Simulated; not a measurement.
# Ga2Hf4, r2SCAN: a self-consistent calculation at fixed positions

Program: an electronic-structure code (development build), plane waves with its own PAW datasets. The cell is strained, with displaced atoms. It was generated, and needn't be a real material.

## Input

Lengths are in Å, energies in eV and positions fractional. Keys for the starting density, mixing and convergence are left out.

```yaml
crystal:
  lattice:
    - [-0.079812, 0.10439, 5.369081]
    - [3.346691, -3.230126, 2.568153]
    - [3.398901, 3.202524, -2.669011]
  atoms:
    - { symbol: Ga, position: [0.196104, 0.010101, 0.977389] }
    - { symbol: Ga, position: [0.774959, 0.96248, 0.988569] }
    - { symbol: Hf, position: [0.668626, 0.492892, 0.846382] }
    - { symbol: Hf, position: [0.154859, 0.210925, 0.505876] }
    - { symbol: Hf, position: [0.356217, 0.512932, 0.190988] }
    - { symbol: Hf, position: [0.833407, 0.772695, 0.50854] }
kpoints:
  mp_grid: { grid: [4, 4, 4], shift: [0.0, 0.5, 0.0] }
magnetization:
  spin_polarized: false
scf:
  occupations: { method: fermi_dirac }
  lower_state_search: "off"
hamiltonian:
  pseudopotentials: { kind: paw }
  xc: r2scan
basis:
  ecutwfc: 500
```

## Result

- Free energy: -70514.6431 eV per cell, -11752.4405 eV per atom (its zero depends on the PAW datasets)
- Energy extrapolated to zero smearing: -70514.5608 eV per cell
- Valence electrons: 130
- k-points at the start of the run: 32
- Spin: not polarised

Electrons near each atom are the smooth valence density's integral over a sphere (radii in Å: Ga 1.40, Hf 1.40). The spheres may overlap, only waves up to 11 Å⁻¹ are summed, and the values aren't ionic charges.

| Atom | Electrons |
|---|---|
| Ga 1 | 12.51 |
| Ga 2 | 12.52 |
| Hf 3 | 23.97 |
| Hf 4 | 23.92 |
| Hf 5 | 23.93 |
| Hf 6 | 24.00 |

Long-wave Fourier components of the smooth valence density, as its integral over the cell times exp(-iG·r), in electrons:

| h k l | d, Å | Re | Im |
|---|---|---|---|
| 0 1 0 | 4.710 | -13.2 | 3.13 |
| 0 0 1 | 4.675 | -1.18 | 1.97 |
| 1 0 -1 | 4.260 | 2.46 | -1.10 |
| 1 0 0 | 4.228 | 4.30 | 3.14 |
| 1 1 0 | 4.139 | -3.00 | -4.76 |
| 1 1 -1 | 4.068 | 14.1 | 3.75 |
| 0 1 1 | 3.372 | -3.80 | 5.75 |
| 0 1 -1 | 3.267 | -7.06 | -2.97 |
| 2 1 -1 | 2.682 | 45.8 | 0.81 |
| 1 -1 -1 | 2.673 | -40.6 | -2.51 |
| 1 -1 0 | 2.638 | 51.8 | -1.35 |
| 1 0 -2 | 2.619 | 50.0 | 6.59 |
| 1 1 1 | 2.601 | 54.8 | -4.94 |
| 1 0 1 | 2.597 | -42.6 | 7.07 |

This state isn't known to be the ground state.
